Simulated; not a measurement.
# Rh3LuB, PBEsol: a self-consistent calculation at fixed positions

Program: an electronic-structure code (development build), plane waves with its own PAW datasets. The cell is a known structure type with other elements put in, then strained and with its atoms displaced. It was generated, and needn't be a real material.

## Input

Lengths are in Å, energies in eV and positions fractional. Keys for the starting density, mixing and convergence are left out.

```yaml
crystal:
  lattice:
    - [4.064217, -0.055631, 0.041637]
    - [-0.055631, 3.958324, -0.009085]
    - [0.041637, -0.009085, 4.080483]
  atoms:
    - { symbol: Rh, position: [0.000702, 0.503567, 0.493034], spin: 1, spin_axis: [-0.73769, 0.43969, 0.51234] }
    - { symbol: Rh, position: [0.496527, 0.023249, 0.495109], spin: 1, spin_axis: [-0.94824, 0.28078, 0.14831] }
    - { symbol: Rh, position: [0.476701, 0.503102, 0.000711], spin: 1, spin_axis: [-0.82857, 0.4306, -0.35785] }
    - { symbol: Lu, position: [0.00224, 0.999766, 0.967345] }
    - { symbol: B, position: [0.517447, 0.497472, 0.482476] }
kpoints:
  mp_grid: { grid: [5, 5, 5], shift: [0.0, 0.5, 0.5] }
magnetization:
  noncollinear: true
  spin_orbit: false
scf:
  occupations: { method: fermi_dirac, width: 0.0549 }
hamiltonian:
  pseudopotentials: { kind: paw }
  xc: pbesol
basis:
  ecutwfc: 420
```

## Result

- Free energy: -33783.8269 eV per cell, -6756.7654 eV per atom (its zero depends on the PAW datasets)
- Energy extrapolated to zero smearing: -33783.8092 eV per cell
- Valence electrons: 79
- k-points at the start of the run: 125
- Spin: spinor wavefunctions, with every site's spin moment under 0.01 μB

Electrons near each atom are the smooth valence density's integral over a sphere (radii in Å: Rh 1.40, Lu 1.40, B 1.15). The spheres may overlap, only waves up to 11 Å⁻¹ are summed, and the values aren't ionic charges.

| Atom | Electrons |
|---|---|
| Rh 1 | 16.72 |
| Rh 2 | 16.81 |
| Rh 3 | 16.71 |
| Lu 4 | 23.19 |
| B 5 | 3.95 |

Long-wave Fourier components of the smooth valence density, as its integral over the cell times exp(-iG·r), in electrons:

| h k l | d, Å | Re | Im |
|---|---|---|---|
| 0 0 1 | 4.080 | 4.57 | 2.83 |
| 1 0 0 | 4.062 | 5.10 | -2.32 |
| 0 1 0 | 3.957 | 4.84 | -1.36 |
| 1 0 1 | 2.908 | 7.54 | 1.87 |
| 1 -1 0 | 2.875 | 7.71 | -0.68 |
| 1 0 -1 | 2.850 | 7.37 | -5.09 |
| 0 1 -1 | 2.846 | 7.47 | -2.21 |
| 0 1 1 | 2.835 | 7.37 | 5.26 |
| 1 1 0 | 2.796 | 7.61 | 2.47 |
| 1 -1 1 | 2.369 | 38.3 | 6.31 |
| 1 -1 -1 | 2.331 | 37.7 | -0.59 |
| 1 1 1 | 2.318 | 37.7 | 3.07 |
| 1 1 -1 | 2.295 | 37.1 | -3.66 |
| 0 0 2 | 2.040 | 32.8 | 6.17 |

This state isn't known to be the ground state.
